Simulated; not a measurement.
# Ge6ZrCo6, a composed functional: a self-consistent calculation at fixed positions

Program: an electronic-structure code (development build), plane waves with its own PAW datasets. The cell is strained, with displaced atoms. It was generated, and needn't be a real material.

## Input

Lengths are in Å, energies in eV and positions fractional. Keys for the starting density, mixing and convergence are left out.

```yaml
crystal:
  lattice:
    - [2.575881, 4.426655, 0.013207]
    - [-2.556282, 4.41534, -0.020421]
    - [0.051879, -0.006426, 7.70132]
  atoms:
    - { symbol: Ge, position: [0.276258, 0.356039, 0.012334] }
    - { symbol: Ge, position: [0.686058, 0.652004, 0.014668] }
    - { symbol: Ge, position: [0.980517, 0.004232, 0.352666] }
    - { symbol: Ge, position: [0.072185, 0.977118, 0.66814] }
    - { symbol: Zr, position: [0.970686, 0.972183, 0.032458] }
    - { symbol: Co, position: [0.450552, 0.509478, 0.25721] }
    - { symbol: Co, position: [0.491381, 0.997592, 0.252486] }
    - { symbol: Co, position: [0.044284, 0.48476, 0.225805] }
    - { symbol: Co, position: [0.995123, 0.489075, 0.755497] }
    - { symbol: Co, position: [0.506133, 0.964289, 0.743038] }
    - { symbol: Co, position: [0.507088, 0.483521, 0.725119] }
    - { symbol: Ge, position: [0.341418, 0.345035, 0.47544] }
    - { symbol: Ge, position: [0.715848, 0.659355, 0.527885] }
kpoints:
  mp_grid: { grid: [4, 4, 3], shift: [0.0, 0.0, 0.5] }
magnetization:
  spin_polarized: false
scf:
  occupations: { method: gaussian, width: 0.1797 }
  lower_state_search: "off"
hamiltonian:
  pseudopotentials: { kind: paw }
  xc: { exchange: { b88: 0.31, slater: 0.69 }, correlation: pbe }
basis:
  ecutwfc: 420
```

## Result

- Free energy: -59788.7150 eV per cell, -4599.1319 eV per atom (its zero depends on the PAW datasets)
- Energy extrapolated to zero smearing: -59788.6420 eV per cell
- Valence electrons: 198
- k-points at the start of the run: 26
- Spin: not polarised

Electrons near each atom are the smooth valence density's integral over a sphere (radii in Å: Ge 1.40, Zr 1.40, Co 1.39). The spheres may overlap, only waves up to 11 Å⁻¹ are summed, and the values aren't ionic charges.

| Atom | Electrons |
|---|---|
| Ge 1 | 13.93 |
| Ge 2 | 13.40 |
| Ge 3 | 13.17 |
| Ge 4 | 13.20 |
| Zr 5 | 10.16 |
| Co 6 | 17.39 |
| Co 7 | 17.10 |
| Co 8 | 17.77 |
| Co 9 | 17.21 |
| Co 10 | 17.14 |
| Co 11 | 16.98 |
| Ge 12 | 13.56 |
| Ge 13 | 13.48 |

Long-wave Fourier components of the smooth valence density, as its integral over the cell times exp(-iG·r), in electrons:

| h k l | d, Å | Re | Im |
|---|---|---|---|
| 0 0 1 | 7.701 | -4.85 | -3.17 |
| 1 0 0 | 4.447 | -14.2 | -8.96 |
| 0 1 0 | 4.430 | -24.8 | 3.80 |
| 1 1 0 | 4.421 | -25.4 | 3.76 |
| 1 0 1 | 3.869 | -3.91 | -0.18 |
| 0 1 -1 | 3.861 | -1.18 | 0.86 |
| 0 0 2 | 3.850 | -42.4 | -13.2 |
| 1 1 -1 | 3.837 | -25.8 | 0.78 |
| 1 0 -1 | 3.833 | 12.4 | 0.70 |
| 1 1 1 | 3.831 | 4.59 | -0.24 |
| 0 1 1 | 3.820 | -11.6 | 0.56 |
| 1 0 2 | 2.926 | 11.7 | 9.88 |
| 0 1 -2 | 2.924 | -6.37 | -5.71 |
| 1 1 -2 | 2.906 | 8.63 | -0.59 |

This state isn't known to be the ground state.
